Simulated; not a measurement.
# ZnPb2, a composed functional: a self-consistent calculation at fixed positions

Program: an electronic-structure code (development build), plane waves with its own PAW datasets. The cell is a known structure type with other elements put in, at an estimated volume. It was generated, and needn't be a real material.

## Input

Lengths are in Å, energies in eV and positions fractional. Keys for the starting density, mixing and convergence are left out.

```yaml
crystal:
  lattice:
    - [3.975279, 0.0, 0.0]
    - [-1.987639, 3.442693, 0.0]
    - [0.0, -2.295125, 6.331372]
  atoms:
    - { symbol: Zn, position: [0.0, 0.0, 0.0] }
    - { symbol: Pb, position: [0.25, 0.5, 0.75] }
    - { symbol: Pb, position: [0.75, 0.5, 0.25] }
kpoints:
  mp_grid: { grid: [3, 3, 2], shift: [0, 0, 0] }
magnetization:
  spin_polarized: false
scf:
  occupations: { method: fermi_dirac }
hamiltonian:
  pseudopotentials: { kind: paw }
  xc:
    exchange: pbe
    correlation: pbe
    exx: { coeff: 0.22, omega: 0.313 }
basis:
  ecutwfc: 420
```

## Result

The hybrid ran on the mesh above. Its free energy and density were then corrected to a 5×6×3 mesh, by adding the change that a PBE run showed between the two meshes.

- Free energy: -27137.3140 eV per cell, -9045.7713 eV per atom (its zero depends on the PAW datasets)
- Valence electrons: 40
- k-points at the start of the run: 8
- Spin: not polarised

Electrons near each atom are the smooth valence density's integral over a sphere (radii in Å: Zn 1.40, Pb 1.40). The spheres may overlap, only waves up to 11 Å⁻¹ are summed, and the values aren't ionic charges.

| Atom | Electrons |
|---|---|
| Zn 1 | 11.30 |
| Pb 2 | 11.96 |
| Pb 3 | 11.96 |

Long-wave Fourier components of the smooth valence density, as its integral over the cell times exp(-iG·r), in electrons:

| h k l | d, Å | Re | Im |
|---|---|---|---|
| 0 0 1 | 6.331 | 10.9 | 0.00 |
| 0 1 -1 | 3.388 | 8.98 | 0.00 |
| 1 0 0 | 3.388 | 8.98 | 0.00 |
| 1 -1 0 | 3.388 | 8.98 | 0.00 |
| 0 1 0 | 3.237 | -7.26 | 0.00 |
| 1 0 -1 | 3.237 | -7.28 | 0.00 |
| 1 -1 1 | 3.237 | -7.30 | 0.00 |
| 0 0 2 | 3.166 | -7.05 | 0.00 |
| 0 1 -2 | 2.787 | 21.8 | 0.00 |
| 1 0 1 | 2.787 | 21.8 | 0.00 |
| 1 -1 -1 | 2.787 | 21.8 | 0.00 |
| 0 1 1 | 2.551 | 7.64 | 0.00 |
| 1 0 -2 | 2.551 | 7.64 | 0.00 |
| 1 -1 2 | 2.551 | 7.63 | 0.00 |

This state isn't known to be the ground state.
